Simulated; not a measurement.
# I6Tl2Pb2, PBE: a self-consistent calculation at fixed positions

Program: an electronic-structure code (development build), plane waves with its own PAW datasets. The cell is a slab in vacuum. It was generated, and needn't be a real material.

## Input

Lengths are in Å, energies in eV and positions fractional. Keys for the starting density, mixing and convergence are left out.

```yaml
crystal:
  lattice:
    - [7.92273, 0.0, 0.0]
    - [-0.378689, -12.350308, 0.0]
    - [0.0, 0.0, 15.866079]
  atoms:
    - { symbol: I, position: [0.726149, 0.74499, 0.181099] }
    - { symbol: I, position: [0.036188, 0.253902, 0.217152] }
    - { symbol: Tl, position: [0.344241, 0.754863, 0.264678] }
    - { symbol: Tl, position: [0.434717, 0.245823, 0.123892] }
    - { symbol: I, position: [0.217817, 0.95782, 0.086309] }
    - { symbol: I, position: [0.696228, 0.4496, 0.006761] }
    - { symbol: I, position: [0.706535, 0.058321, 0.010708] }
    - { symbol: I, position: [0.249473, 0.558048, 0.098797] }
    - { symbol: Pb, position: [0.902728, 0.015404, 0.192991] }
    - { symbol: Pb, position: [0.894258, 0.498392, 0.199425] }
kpoints:
  mp_grid: { grid: [3, 2, 1], shift: [0.5, 0.0, 0.0] }
magnetization:
  spin_polarized: false
scf:
  occupations: { method: fermi_dirac }
  lower_state_search: "off"
hamiltonian:
  pseudopotentials: { kind: paw }
  xc: pbe
basis:
  ecutwfc: 420
```

## Result

- Free energy: -91782.3173 eV per cell, -9178.2317 eV per atom (its zero depends on the PAW datasets)
- Energy extrapolated to zero smearing: -91782.3169 eV per cell
- Valence electrons: 156
- k-points at the start of the run: 4
- Spin: not polarised

Electrons near each atom are the smooth valence density's integral over a sphere (radii in Å: I 1.40, Tl 1.40, Pb 1.40). The spheres may overlap, only waves up to 11 Å⁻¹ are summed, and the values aren't ionic charges.

| Atom | Electrons |
|---|---|
| I 1 | 15.05 |
| I 2 | 15.08 |
| Tl 3 | 11.09 |
| Tl 4 | 11.08 |
| I 5 | 15.02 |
| I 6 | 15.00 |
| I 7 | 15.01 |
| I 8 | 15.00 |
| Pb 9 | 11.78 |
| Pb 10 | 11.75 |

Long-wave Fourier components of the smooth valence density, as the integral over the cell of the density times exp(-iG·r), in electrons:

| h k l | d, Å | Re | Im |
|---|---|---|---|
| 0 0 1 | 15.866 | 88.7 | -98.2 |
| 0 1 0 | 12.350 | -0.05 | -2.26 |
| 0 1 1 | 9.746 | 7.14 | -8.19 |
| 0 1 -1 | 9.746 | -4.87 | -9.88 |
| 0 0 2 | 7.933 | -11.3 | -75.4 |
| 1 0 0 | 7.919 | 9.70 | 11.5 |
| 1 0 1 | 7.085 | -8.33 | -6.41 |
| 1 0 -1 | 7.085 | -1.11 | 30.5 |
| 1 -1 0 | 6.761 | -2.60 | 8.91 |
| 0 1 2 | 6.675 | 1.96 | -13.2 |
| 0 1 -2 | 6.675 | 3.79 | -11.9 |
| 1 1 0 | 6.575 | 9.46 | -11.7 |
| 1 -1 1 | 6.220 | 12.5 | -13.4 |
| 1 -1 -1 | 6.220 | -18.6 | -2.36 |

This state isn't known to be the ground state.
